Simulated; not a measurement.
# RhN6Rb2, LDA +U: a self-consistent calculation at fixed positions

Program: an electronic-structure code (development build), plane waves with its own PAW datasets. The cell is a known structure type with other elements put in, at an estimated volume. It was generated, and needn't be a real material.

## Input

Lengths are in Å, energies in eV and positions fractional. Keys for the starting density, mixing and convergence are left out.

```yaml
crystal:
  lattice:
    - [0.0, 4.142723, 4.142723]
    - [4.142723, 0.0, 4.142723]
    - [4.142723, 4.142723, 0.0]
  symmetry: { detect: false, time_reversal: true }
  atoms:
    - { symbol: Rh, position: [0.0, 0.0, 0.0], spin: 1.0 }
    - { symbol: "N", position: [0.79, 0.21, 0.21] }
    - { symbol: "N", position: [0.21, 0.79, 0.21] }
    - { symbol: "N", position: [0.21, 0.79, 0.79] }
    - { symbol: "N", position: [0.79, 0.21, 0.79] }
    - { symbol: "N", position: [0.21, 0.21, 0.79] }
    - { symbol: "N", position: [0.79, 0.79, 0.21] }
    - { symbol: Rb, position: [0.25, 0.25, 0.25] }
    - { symbol: Rb, position: [0.75, 0.75, 0.75] }
kpoints:
  mp_grid: { grid: [4, 4, 4], shift: [0.0, 0.0, 0.0] }
magnetization:
  spin_polarized: true
scf:
  occupations: { method: gaussian, width: 0.0669 }
  lower_state_search: standard
hamiltonian:
  pseudopotentials: { kind: paw }
  xc: lda
  hubbard:
    projectors: all-electron-ortho-atomic
    sites: [{ species: Rh, l: d, u_eff: 3.41 }]
    double_counting: amf
basis:
  ecutwfc: 420
```

## Result

- Free energy: -14841.5052 eV per cell, -1649.0561 eV per atom (its zero depends on the PAW datasets)
- Energy extrapolated to zero smearing: -14841.4983 eV per cell
- Valence electrons: 65
- k-points at the start of the run: 36
- Spin: collinear
- Total spin moment of the cell: about 0.9 μB

Electrons near each atom are the smooth valence density's integral over a sphere (radii in Å: Rh 1.40, N 1.02, Rb 1.40). The spheres may overlap, only waves up to 11 Å⁻¹ are summed, and the values aren't ionic charges. The spin moments are the program's own, from other spheres that don't overlap.

| Atom | Electrons | Spin moment, μB |
|---|---|---|
| Rh 1 | 19.76 | -0.01 |
| N 2 | 4.71 | -0.64 |
| N 3 | 4.71 | 0.86 |
| N 4 | 4.71 | 0.86 |
| N 5 | 4.71 | -0.64 |
| N 6 | 4.71 | -0.64 |
| N 7 | 4.71 | 0.86 |
| Rb 8 | 7.50 | 0.00 |
| Rb 9 | 7.50 | 0.00 |

Eigenvalues of the Hubbard occupation matrices (spin up; spin down):

- Rh 1 4d: 0.63 0.63 0.74 0.74 0.74; 0.64 0.64 0.74 0.76 0.76

Long-wave Fourier components of the smooth valence density, as its integral over the cell times exp(-iG·r), in electrons:

| h k l | d, Å | Re | Im |
|---|---|---|---|
| 0 0 1 | 4.784 | 19.8 | 0.00 |
| 0 1 0 | 4.784 | 19.8 | 0.00 |
| 1 0 0 | 4.784 | 19.8 | 0.00 |
| 1 1 1 | 4.784 | 19.8 | 0.00 |
| 0 1 1 | 4.143 | 10.5 | 0.00 |
| 1 0 1 | 4.143 | 10.5 | 0.00 |
| 1 1 0 | 4.143 | 10.5 | 0.00 |
| 0 1 -1 | 2.929 | 13.5 | 0.01 |
| 1 0 -1 | 2.929 | 13.5 | 0.00 |
| 1 1 2 | 2.929 | 13.5 | 0.00 |
| 1 -1 0 | 2.929 | 13.5 | -0.01 |
| 1 2 1 | 2.929 | 13.5 | 0.01 |
| 2 1 1 | 2.929 | 13.5 | 0.00 |
| 0 1 2 | 2.498 | 7.77 | 0.01 |

This state isn't known to be the ground state.
